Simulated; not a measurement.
# Na4Cd2Hg2, r2SCAN with spin-orbit coupling: a self-consistent calculation at fixed positions

Program: an electronic-structure code (development build), plane waves with its own PAW datasets. The cell is a known structure type with other elements put in, at an estimated volume. It was generated, and needn't be a real material.

## Input

Lengths are in Å, energies in eV and positions fractional. Keys for the starting density, mixing and convergence are left out.

```yaml
crystal:
  lattice:
    - [4.192209, 0.0, 0.0]
    - [0.0, 7.145498, 0.0]
    - [0.0, -2.44942, 6.830036]
  atoms:
    - { symbol: Na, position: [0.02037, 0.76842, 0.25537] }
    - { symbol: Na, position: [0.52121, 0.76797, 0.75364] }
    - { symbol: Na, position: [0.02121, 0.23203, 0.74636] }
    - { symbol: Na, position: [0.52037, 0.23158, 0.24463] }
    - { symbol: Cd, position: [0.52013, 0.50073, 0.00034] }
    - { symbol: Cd, position: [0.02013, 0.49927, 0.49966] }
    - { symbol: Hg, position: [0.02162, 0.99945, 0.99954] }
    - { symbol: Hg, position: [0.52162, 0.00055, 0.50046] }
kpoints:
  mp_grid: { grid: [4, 3, 3], shift: [0.0, 0.0, 0.0] }
magnetization:
  noncollinear: true
  spin_orbit: true
scf:
  occupations: { method: gaussian, width: 0.0591 }
hamiltonian:
  pseudopotentials: { kind: paw_fr }
  xc: r2scan
basis:
  ecutwfc: 500
```

## Result

- Free energy: -50079.6443 eV per cell, -6259.9555 eV per atom (its zero depends on the PAW datasets)
- Energy extrapolated to zero smearing: -50079.6377 eV per cell
- Valence electrons: 116
- k-points at the start of the run: 15
- Spin: spinor wavefunctions, with every site's spin moment under 0.01 μB

Electrons near each atom are the smooth valence density's integral over a sphere (radii in Å: Na 1.40, Cd 1.40, Hg 1.40). The spheres may overlap, only waves up to 11 Å⁻¹ are summed, and the values aren't ionic charges.

| Atom | Electrons |
|---|---|
| Na 1 | 8.37 |
| Na 2 | 8.37 |
| Na 3 | 8.37 |
| Na 4 | 8.37 |
| Cd 5 | 18.68 |
| Cd 6 | 18.68 |
| Hg 7 | 18.63 |
| Hg 8 | 18.63 |

Long-wave Fourier components of the smooth valence density, as its integral over the cell times exp(-iG·r), in electrons:

| h k l | d, Å | Re | Im |
|---|---|---|---|
| 0 0 1 | 6.830 | 0.00 | 0.03 |
| 0 1 0 | 6.726 | 3.38 | 0.00 |
| 0 1 -1 | 5.888 | 0.00 | -0.02 |
| 0 1 1 | 4.144 | 0.00 | 0.21 |
| 1 0 1 | 3.573 | -2.23 | 0.02 |
| 1 0 -1 | 3.573 | -2.23 | 0.02 |
| 0 1 -2 | 3.570 | -3.07 | 0.00 |
| 1 1 0 | 3.558 | -0.08 | -0.03 |
| 1 -1 0 | 3.558 | 0.08 | 0.03 |
| 0 2 -1 | 3.525 | 0.00 | -0.11 |
| 1 1 -1 | 3.415 | 28.7 | -3.80 |
| 1 -1 1 | 3.415 | 28.7 | -3.80 |
| 0 0 2 | 3.415 | 28.9 | 0.00 |
| 0 2 0 | 3.363 | 29.2 | 0.00 |

This state isn't known to be the ground state.
